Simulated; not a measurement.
# CaAs, r2SCAN: a self-consistent calculation at fixed positions

Program: an electronic-structure code (development build), plane waves with its own PAW datasets. The cell is a known structure type with other elements put in, at an estimated volume. It was generated, and needn't be a real material.

## Input

Lengths are in Å, energies in eV and positions fractional. Keys for the starting density, mixing and convergence are left out.

```yaml
crystal:
  lattice:
    - [0.0, 2.947602, 2.947602]
    - [2.947602, 0.0, 2.947602]
    - [2.947602, 2.947602, 0.0]
  atoms:
    - { symbol: Ca, position: [0.5, 0.5, 0.5] }
    - { symbol: As, position: [0.0, 0.0, 0.0] }
kpoints:
  mp_grid: { grid: [5, 5, 5], shift: [0.0, 0.0, 0.0] }
magnetization:
  spin_polarized: false
scf:
  occupations: { method: gaussian, width: 0.0305 }
  lower_state_search: "off"
hamiltonian:
  pseudopotentials: { kind: paw }
  xc: r2scan
basis:
  ecutwfc: 500
```

## Result

- Free energy: -6688.0829 eV per cell, -3344.0415 eV per atom (its zero depends on the PAW datasets)
- Energy extrapolated to zero smearing: -6688.0816 eV per cell
- Valence electrons: 25
- k-points at the start of the run: 10
- Spin: not polarised

Electrons near each atom are the smooth valence density's integral over a sphere (radii in Å: Ca 1.40, As 1.40). The spheres may overlap, only waves up to 11 Å⁻¹ are summed, and the values aren't ionic charges.

| Atom | Electrons |
|---|---|
| Ca 1 | 8.50 |
| As 2 | 14.04 |

Long-wave Fourier components of the smooth valence density, as the integral over the cell of the density times exp(-iG·r), in electrons:

| h k l | d, Å | Re | Im |
|---|---|---|---|
| 0 0 1 | 3.404 | 4.75 | 0.00 |
| 0 1 0 | 3.404 | 4.75 | 0.00 |
| 1 0 0 | 3.404 | 4.75 | 0.00 |
| 1 1 1 | 3.404 | 4.75 | 0.00 |
| 0 1 1 | 2.948 | 15.5 | 0.00 |
| 1 0 1 | 2.948 | 15.5 | 0.00 |
| 1 1 0 | 2.948 | 15.5 | 0.00 |
| 0 1 -1 | 2.084 | 11.2 | 0.00 |
| 1 0 -1 | 2.084 | 11.2 | 0.00 |
| 1 1 2 | 2.084 | 11.2 | 0.00 |
| 1 -1 0 | 2.084 | 11.2 | 0.00 |
| 1 2 1 | 2.084 | 11.2 | 0.00 |
| 2 1 1 | 2.084 | 11.2 | 0.00 |
| 1 1 -1 | 1.778 | 3.28 | 0.00 |

This state isn't known to be the ground state.
